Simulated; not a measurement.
# Rh2Si2Er2, a composed functional: a self-consistent calculation at fixed positions

Program: an electronic-structure code (development build), plane waves with its own PAW datasets. The cell is a known structure type with other elements put in, at an estimated volume. It was generated, and needn't be a real material.

## Input

Lengths are in Å, energies in eV and positions fractional. Keys for the starting density, mixing and convergence are left out.

```yaml
crystal:
  lattice:
    - [4.079832, 0.0, 0.0]
    - [0.0, 4.079832, 0.0]
    - [0.0, 0.0, 6.438958]
  atoms:
    - { symbol: Rh, position: [0.75, 0.25, 0.0] }
    - { symbol: Rh, position: [0.25, 0.75, 0.0] }
    - { symbol: Si, position: [0.25, 0.25, 0.175] }
    - { symbol: Si, position: [0.75, 0.75, 0.825] }
    - { symbol: Er, position: [0.25, 0.25, 0.679] }
    - { symbol: Er, position: [0.75, 0.75, 0.321] }
kpoints:
  mp_grid: { grid: [3, 3, 2], shift: [0, 0, 0] }
magnetization:
  spin_polarized: false
scf:
  occupations: { method: fermi_dirac }
hamiltonian:
  pseudopotentials: { kind: paw }
  xc:
    exchange: pbe
    correlation: pbe
    exx: { coeff: 0.316, omega: 0.283 }
basis:
  ecutwfc: 420
```

## Result

The hybrid ran on the mesh above. Its free energy and density were then corrected to a 5×5×3 mesh, by adding the change that a PBE run showed between the two meshes.

- Free energy: -38256.2375 eV per cell, -6376.0396 eV per atom (its zero depends on the PAW datasets)
- Valence electrons: 86
- k-points at the start of the run: 6
- Spin: not polarised

Electrons near each atom are the smooth valence density's integral over a sphere (radii in Å: Rh 1.40, Si 1.40, Er 1.40). The spheres may overlap, only waves up to 11 Å⁻¹ are summed, and the values aren't ionic charges.

| Atom | Electrons |
|---|---|
| Rh 1 | 16.89 |
| Rh 2 | 16.89 |
| Si 3 | 4.03 |
| Si 4 | 4.03 |
| Er 5 | 20.18 |
| Er 6 | 20.18 |

Long-wave Fourier components of the smooth valence density, as the integral over the cell of the density times exp(-iG·r), in electrons:

| h k l | d, Å | Re | Im |
|---|---|---|---|
| 0 0 1 | 6.439 | 16.4 | 0.00 |
| 0 1 1 | 3.446 | 25.9 | 0.00 |
| 0 1 -1 | 3.446 | -25.9 | 0.00 |
| 1 0 1 | 3.446 | 25.9 | 0.00 |
| 1 0 -1 | 3.446 | -25.9 | 0.00 |
| 0 0 2 | 3.220 | 1.57 | 0.00 |
| 1 1 0 | 2.885 | -9.75 | 0.00 |
| 1 -1 0 | 2.885 | 9.75 | 0.00 |
| 1 1 1 | 2.633 | 30.0 | 0.00 |
| 1 1 -1 | 2.633 | 30.0 | 0.00 |
| 1 -1 1 | 2.633 | -30.0 | 0.00 |
| 1 -1 -1 | 2.633 | -30.0 | 0.00 |
| 0 1 2 | 2.527 | -21.0 | 0.00 |
| 0 1 -2 | 2.527 | 21.0 | 0.00 |

This state isn't known to be the ground state. Spin polarisation was switched off, and a magnetic state may lie much lower.
